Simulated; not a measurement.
# S2TlCo2, r2SCAN: a self-consistent calculation at fixed positions

Program: an electronic-structure code (development build), plane waves with its own PAW datasets. The cell is strained, with displaced atoms. It was generated, and needn't be a real material.

## Input

Lengths are in Å, energies in eV and positions fractional. Keys for the starting density, mixing and convergence are left out.

```yaml
crystal:
  lattice:
    - [0.019122, 3.725667, -0.023608]
    - [3.737912, 0.019122, 0.036421]
    - [1.81545, 1.913275, -6.559323]
  atoms:
    - { symbol: S, position: [0.360662, 0.356305, 0.301297] }
    - { symbol: S, position: [0.639584, 0.628297, 0.688215] }
    - { symbol: Tl, position: [0.999105, 0.965887, 0.011024] }
    - { symbol: Co, position: [0.767563, 0.264696, 0.505655] }
    - { symbol: Co, position: [0.241185, 0.705029, 0.519404] }
kpoints:
  mp_grid: { grid: [5, 5, 3], shift: [0.5, 0.0, 0.5] }
magnetization:
  spin_polarized: false
scf:
  occupations: { method: fermi_dirac }
  lower_state_search: "off"
hamiltonian:
  pseudopotentials: { kind: paw }
  xc: r2scan
basis:
  ecutwfc: 500
```

## Result

- Free energy: -23534.3653 eV per cell, -4706.8731 eV per atom (its zero depends on the PAW datasets)
- Energy extrapolated to zero smearing: -23534.2595 eV per cell
- Valence electrons: 59
- k-points at the start of the run: 38
- Spin: not polarised

Electrons near each atom are the smooth valence density's integral over a sphere (radii in Å: S 1.32, Tl 1.40, Co 1.39). The spheres may overlap, only waves up to 11 Å⁻¹ are summed, and the values aren't ionic charges.

| Atom | Electrons |
|---|---|
| S 1 | 5.48 |
| S 2 | 5.75 |
| Tl 3 | 11.18 |
| Co 4 | 17.16 |
| Co 5 | 17.17 |

Long-wave Fourier components of the smooth valence density, as the integral over the cell of the density times exp(-iG·r), in electrons:

| h k l | d, Å | Re | Im |
|---|---|---|---|
| 0 0 1 | 6.564 | -23.9 | 1.60 |
| 0 1 0 | 3.613 | -1.56 | 1.03 |
| 1 0 1 | 3.596 | 3.70 | -0.50 |
| 0 1 1 | 3.576 | 8.82 | 0.98 |
| 1 0 0 | 3.572 | 6.09 | -0.02 |
| 0 0 2 | 3.282 | 28.8 | -5.48 |
| 0 1 -1 | 2.870 | 16.4 | 2.89 |
| 1 0 2 | 2.855 | 11.1 | -0.54 |
| 1 0 -1 | 2.819 | 7.69 | 0.17 |
| 0 1 2 | 2.815 | 8.43 | 1.18 |
| 1 1 1 | 2.652 | -13.0 | 1.50 |
| 1 -1 0 | 2.625 | -13.3 | 1.43 |
| 1 1 0 | 2.463 | 26.4 | 2.60 |
| 1 -1 1 | 2.456 | 25.9 | -5.91 |

This state isn't known to be the ground state. Spin polarisation was switched off, and a magnetic state may lie much lower.
